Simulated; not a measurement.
# Li3TeO, r2SCAN: a self-consistent calculation at fixed positions

Program: an electronic-structure code (development build), plane waves with its own PAW datasets. The cell is a known structure type with other elements put in, at an estimated volume. It was generated, and needn't be a real material.

## Input

Lengths are in Å, energies in eV and positions fractional. Keys for the starting density, mixing and convergence are left out.

```yaml
crystal:
  lattice:
    - [4.097101, 0.0, 0.0]
    - [0.0, 4.097101, 0.0]
    - [0.0, 0.0, 4.097101]
  atoms:
    - { symbol: Li, position: [0.5, 0.0, 0.0] }
    - { symbol: Li, position: [0.0, 0.5, 0.0] }
    - { symbol: Li, position: [0.0, 0.0, 0.5] }
    - { symbol: Te, position: [0.5, 0.5, 0.5] }
    - { symbol: O, position: [0.0, 0.0, 0.0] }
kpoints:
  mp_grid: { grid: [5, 5, 5], shift: [0.5, 0.5, 0.5] }
magnetization:
  spin_polarized: false
scf:
  occupations: { method: fermi_dirac }
  lower_state_search: "off"
hamiltonian:
  pseudopotentials: { kind: paw }
  xc: r2scan
basis:
  ecutwfc: 500
```

## Result

- Free energy: -8182.7844 eV per cell, -1636.5569 eV per atom (its zero depends on the PAW datasets)
- Energy extrapolated to zero smearing: -8182.7238 eV per cell
- Valence electrons: 31
- k-points at the start of the run: 10
- Spin: not polarised

Electrons near each atom are the smooth valence density's integral over a sphere (radii in Å: Li 1.40, Te 1.40, O 0.95). The spheres may overlap, only waves up to 11 Å⁻¹ are summed, and the values aren't ionic charges.

| Atom | Electrons |
|---|---|
| Li 1 | 3.05 |
| Li 2 | 3.05 |
| Li 3 | 3.05 |
| Te 4 | 14.18 |
| O 5 | 5.61 |

Long-wave Fourier components of the smooth valence density, as its integral over the cell times exp(-iG·r), in electrons:

| h k l | d, Å | Re | Im |
|---|---|---|---|
| 0 0 1 | 4.097 | -4.24 | 0.00 |
| 0 1 0 | 4.097 | -4.24 | 0.00 |
| 1 0 0 | 4.097 | -4.24 | 0.00 |
| 0 1 1 | 2.897 | 11.8 | 0.00 |
| 0 1 -1 | 2.897 | 11.8 | 0.00 |
| 1 0 1 | 2.897 | 11.8 | 0.00 |
| 1 0 -1 | 2.897 | 11.8 | 0.00 |
| 1 1 0 | 2.897 | 11.8 | 0.00 |
| 1 -1 0 | 2.897 | 11.8 | 0.00 |
| 1 1 1 | 2.365 | -8.55 | 0.00 |
| 1 1 -1 | 2.365 | -8.55 | 0.00 |
| 1 -1 1 | 2.365 | -8.55 | 0.00 |
| 1 -1 -1 | 2.365 | -8.55 | 0.00 |
| 0 0 2 | 2.049 | 13.8 | 0.00 |

This state isn't known to be the ground state.
